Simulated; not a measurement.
# F13CPbNi, a composed functional +U: a self-consistent calculation at fixed positions

Program: an electronic-structure code (development build), plane waves with its own PAW datasets. The cell is a stack of two films. It was generated, and needn't be a real material.

## Input

Lengths are in Å, energies in eV and positions fractional. Keys for the starting density, mixing and convergence are left out.

```yaml
crystal:
  lattice:
    - [4.787464, -0.12116, -0.02464]
    - [-2.130084, 5.114072, 0.002213]
    - [-0.043665, -0.013203, 8.770969]
  atoms:
    - { symbol: F, position: [0.359203, 0.309988, 0.072265] }
    - { symbol: C, position: [0.859095, 0.812316, 0.064392] }
    - { symbol: F, position: [0.125707, 0.907054, 0.200129] }
    - { symbol: F, position: [0.133661, 0.393552, 0.292593] }
    - { symbol: F, position: [0.777249, 0.073462, 0.065115] }
    - { symbol: F, position: [0.582844, 0.204757, 0.299425] }
    - { symbol: F, position: [0.935279, 0.518941, 0.066449] }
    - { symbol: F, position: [0.564053, 0.704977, 0.196064] }
    - { symbol: Pb, position: [0.318777, 0.229457, 0.421063] }
    - { symbol: Ni, position: [0.018827, 0.614561, 0.702882] }
    - { symbol: F, position: [0.699122, 0.29341, 0.829377] }
    - { symbol: F, position: [0.205844, 0.387555, 0.644049] }
    - { symbol: F, position: [0.789928, 0.474795, 0.493193] }
    - { symbol: F, position: [0.310916, 0.916872, 0.573333] }
    - { symbol: F, position: [0.797021, 0.815384, 0.744915] }
    - { symbol: F, position: [0.259483, 0.755003, 0.907048] }
kpoints:
  mp_grid: { grid: [4, 4, 2], shift: [0.0, 0.0, 0.5] }
magnetization:
  spin_polarized: true
scf:
  occupations: { method: cold, width: 0.0396 }
hamiltonian:
  pseudopotentials: { kind: paw }
  xc: { exchange: slater, correlation: pbe }
  hubbard:
    projectors: all-electron-ortho-atomic
    sites: [{ species: Ni, l: d, u_eff: 4.75 }]
basis:
  ecutwfc: 420
```

## Result

- Free energy: -27653.5499 eV per cell, -1728.3469 eV per atom (its zero depends on the PAW datasets)
- Energy extrapolated to zero smearing: -27653.5504 eV per cell
- Valence electrons: 127
- k-points at the start of the run: 16
- Spin: collinear
- Total spin moment of the cell: about 1.1 μB

Electrons near each atom are the smooth valence density's integral over a sphere (radii in Å: F 0.96, C 1.06, Pb 1.40, Ni 1.38). The spheres may overlap, only waves up to 11 Å⁻¹ are summed, and the values aren't ionic charges. The spin moments are the program's own, from other spheres that don't overlap.

| Atom | Electrons | Spin moment, μB |
|---|---|---|
| F 1 | 6.29 | 0.84 |
| C 2 | 3.15 | -0.04 |
| F 3 | 6.56 | 0.04 |
| F 4 | 6.65 | 0.04 |
| F 5 | 6.46 | 0.05 |
| F 6 | 6.84 | 0.01 |
| F 7 | 6.38 | 0.26 |
| F 8 | 6.47 | 0.17 |
| Pb 9 | 12.88 | 0.00 |
| Ni 10 | 17.62 | -1.24 |
| F 11 | 6.39 | 0.47 |
| F 12 | 6.59 | 0.04 |
| F 13 | 6.60 | 0.01 |
| F 14 | 6.59 | -0.01 |
| F 15 | 6.50 | 0.15 |
| F 16 | 6.42 | 0.39 |

Eigenvalues of the Hubbard occupation matrices (spin up; spin down):

- Ni 10 3d: 0.16 0.26 0.99 1.00 1.00; 0.73 0.99 0.99 0.99 1.00

Long-wave Fourier components of the smooth valence density, as its integral over the cell times exp(-iG·r), in electrons:

| h k l | d, Å | Re | Im |
|---|---|---|---|
| 0 0 1 | 8.771 | -2.17 | -0.63 |
| 0 1 0 | 5.059 | -16.7 | -1.82 |
| 0 1 -1 | 4.389 | 25.2 | 20.3 |
| 0 0 2 | 4.385 | -12.3 | -16.7 |
| 0 1 1 | 4.375 | -13.2 | -1.28 |
| 1 0 0 | 4.373 | 13.2 | -8.46 |
| 1 -1 0 | 4.283 | -12.7 | -19.4 |
| 1 0 -1 | 3.930 | 5.00 | -3.80 |
| 1 0 1 | 3.897 | -2.51 | 29.4 |
| 1 -1 -1 | 3.860 | -7.10 | 27.9 |
| 1 -1 1 | 3.837 | 3.88 | -7.23 |
| 0 1 -2 | 3.319 | -11.3 | -16.2 |
| 0 1 2 | 3.308 | 21.5 | -9.09 |
| 1 0 -2 | 3.113 | -8.76 | 11.3 |

This state isn't known to be the ground state.
